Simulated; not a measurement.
# TmO6B2, a composed functional: a self-consistent calculation at fixed positions

Program: an electronic-structure code (development build), plane waves with its own PAW datasets. The cell is disordered. It was generated, and needn't be a real material.

## Input

Lengths are in Å, energies in eV and positions fractional. Keys for the starting density, mixing and convergence are left out.

```yaml
crystal:
  lattice:
    - [5.551626, 1.474711, -0.317107]
    - [-0.425199, 3.958909, -0.204634]
    - [-0.400932, -0.446948, 5.813258]
  atoms:
    - { symbol: Tm, position: [0.745096, 0.565172, 0.787444] }
    - { symbol: O, position: [0.144118, 0.060172, 0.308111] }
    - { symbol: O, position: [0.106276, 0.59779, 0.474224] }
    - { symbol: B, position: [0.439303, 0.622532, 0.302829] }
    - { symbol: B, position: [0.800176, 0.902412, 0.296371] }
    - { symbol: O, position: [0.285874, 0.36141, 0.865168] }
    - { symbol: O, position: [0.414287, 0.105473, 0.557396] }
    - { symbol: O, position: [0.109559, 0.00689, 0.958531] }
    - { symbol: O, position: [0.447267, 0.098699, 0.139407] }
kpoints:
  mp_grid: { grid: [3, 5, 3], shift: [0.5, 0.0, 0.5] }
magnetization:
  spin_polarized: false
scf:
  occupations: { method: fermi_dirac }
  lower_state_search: standard
hamiltonian:
  pseudopotentials: { kind: paw }
  xc: { exchange: r2scan, correlation: pbe }
basis:
  ecutwfc: 500
```

## Result

- Free energy: -16614.2339 eV per cell, -1846.0260 eV per atom (its zero depends on the PAW datasets)
- Energy extrapolated to zero smearing: -16613.9654 eV per cell
- Valence electrons: 65
- k-points at the start of the run: 23
- Spin: not polarised

Electrons near each atom are the smooth valence density's integral over a sphere (radii in Å: Tm 1.40, O 0.95, B 1.15). The spheres may overlap, only waves up to 11 Å⁻¹ are summed, and the values aren't ionic charges.

| Atom | Electrons |
|---|---|
| Tm 1 | 20.48 |
| O 2 | 5.21 |
| O 3 | 5.28 |
| B 4 | 1.82 |
| B 5 | 1.91 |
| O 6 | 5.21 |
| O 7 | 5.29 |
| O 8 | 5.25 |
| O 9 | 5.30 |

Long-wave Fourier components of the smooth valence density, as its integral over the cell times exp(-iG·r), in electrons:

| h k l | d, Å | Re | Im |
|---|---|---|---|
| 0 0 1 | 5.757 | 3.17 | 12.5 |
| 1 0 0 | 5.640 | -1.13 | -0.14 |
| 1 0 -1 | 4.306 | 16.0 | 4.32 |
| 0 1 0 | 3.919 | -5.89 | 0.32 |
| 1 0 1 | 3.799 | -16.7 | 2.57 |
| 1 1 0 | 3.453 | -14.0 | -12.2 |
| 0 1 -1 | 3.402 | 4.67 | 18.4 |
| 1 1 -1 | 3.203 | -8.80 | 0.18 |
| 0 1 1 | 3.099 | -4.20 | -22.5 |
| 1 -1 0 | 3.026 | 10.5 | -22.9 |
| 0 0 2 | 2.878 | -8.93 | 11.6 |
| 2 0 0 | 2.820 | -12.6 | -4.06 |
| 1 1 1 | 2.767 | 12.1 | -12.3 |
| 1 0 -2 | 2.704 | 4.47 | -25.6 |

This state isn't known to be the ground state.
